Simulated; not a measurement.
# PbMg2, r2SCAN: a self-consistent calculation at fixed positions

Program: an electronic-structure code (development build), plane waves with its own PAW datasets. The cell is strained, with displaced atoms. It was generated, and needn't be a real material.

## Input

Lengths are in Å, energies in eV and positions fractional. Keys for the starting density, mixing and convergence are left out.

```yaml
crystal:
  lattice:
    - [0.003547, 3.348428, 3.416304]
    - [3.360753, 0.018001, 3.40185]
    - [3.461567, 3.434788, -0.082813]
  atoms:
    - { symbol: Pb, position: [0.008211, 0.031896, 0.986673] }
    - { symbol: Mg, position: [0.265022, 0.258698, 0.244066] }
    - { symbol: Mg, position: [0.79427, 0.744164, 0.674502] }
kpoints:
  mp_grid: { grid: [5, 5, 5], shift: [0.5, 0.0, 0.0] }
magnetization:
  spin_polarized: false
scf:
  occupations: { method: fermi_dirac }
  lower_state_search: "off"
hamiltonian:
  pseudopotentials: { kind: paw }
  xc: r2scan
basis:
  ecutwfc: 500
```

## Result

- Free energy: -15773.9983 eV per cell, -5257.9994 eV per atom (its zero depends on the PAW datasets)
- Energy extrapolated to zero smearing: -15773.9937 eV per cell
- Valence electrons: 34
- k-points at the start of the run: 63
- Spin: not polarised

Electrons near each atom are the smooth valence density's integral over a sphere (radii in Å: Pb 1.40, Mg 1.40). The spheres may overlap, only waves up to 11 Å⁻¹ are summed, and the values aren't ionic charges.

| Atom | Electrons |
|---|---|
| Pb 1 | 12.31 |
| Mg 2 | 8.83 |
| Mg 3 | 8.85 |

Long-wave Fourier components of the smooth valence density, as the integral over the cell of the density times exp(-iG·r), in electrons:

| h k l | d, Å | Re | Im |
|---|---|---|---|
| 0 0 1 | 4.046 | 6.46 | -0.07 |
| 1 1 1 | 3.919 | 12.1 | -1.44 |
| 1 0 0 | 3.911 | 10.9 | -0.76 |
| 0 1 0 | 3.890 | 8.61 | -1.90 |
| 1 1 0 | 3.449 | -6.26 | 0.73 |
| 0 1 1 | 3.407 | -5.41 | -4.52 |
| 1 0 1 | 3.381 | -6.18 | -0.75 |
| 1 0 -1 | 2.458 | 16.8 | -6.02 |
| 0 1 -1 | 2.438 | 17.6 | -4.89 |
| 1 1 2 | 2.437 | 16.9 | 3.22 |
| 2 1 1 | 2.391 | 18.0 | -2.80 |
| 1 2 1 | 2.391 | 17.6 | -1.35 |
| 1 -1 0 | 2.364 | 17.7 | -1.40 |
| 1 1 -1 | 2.107 | 7.05 | -2.87 |

This state isn't known to be the ground state.
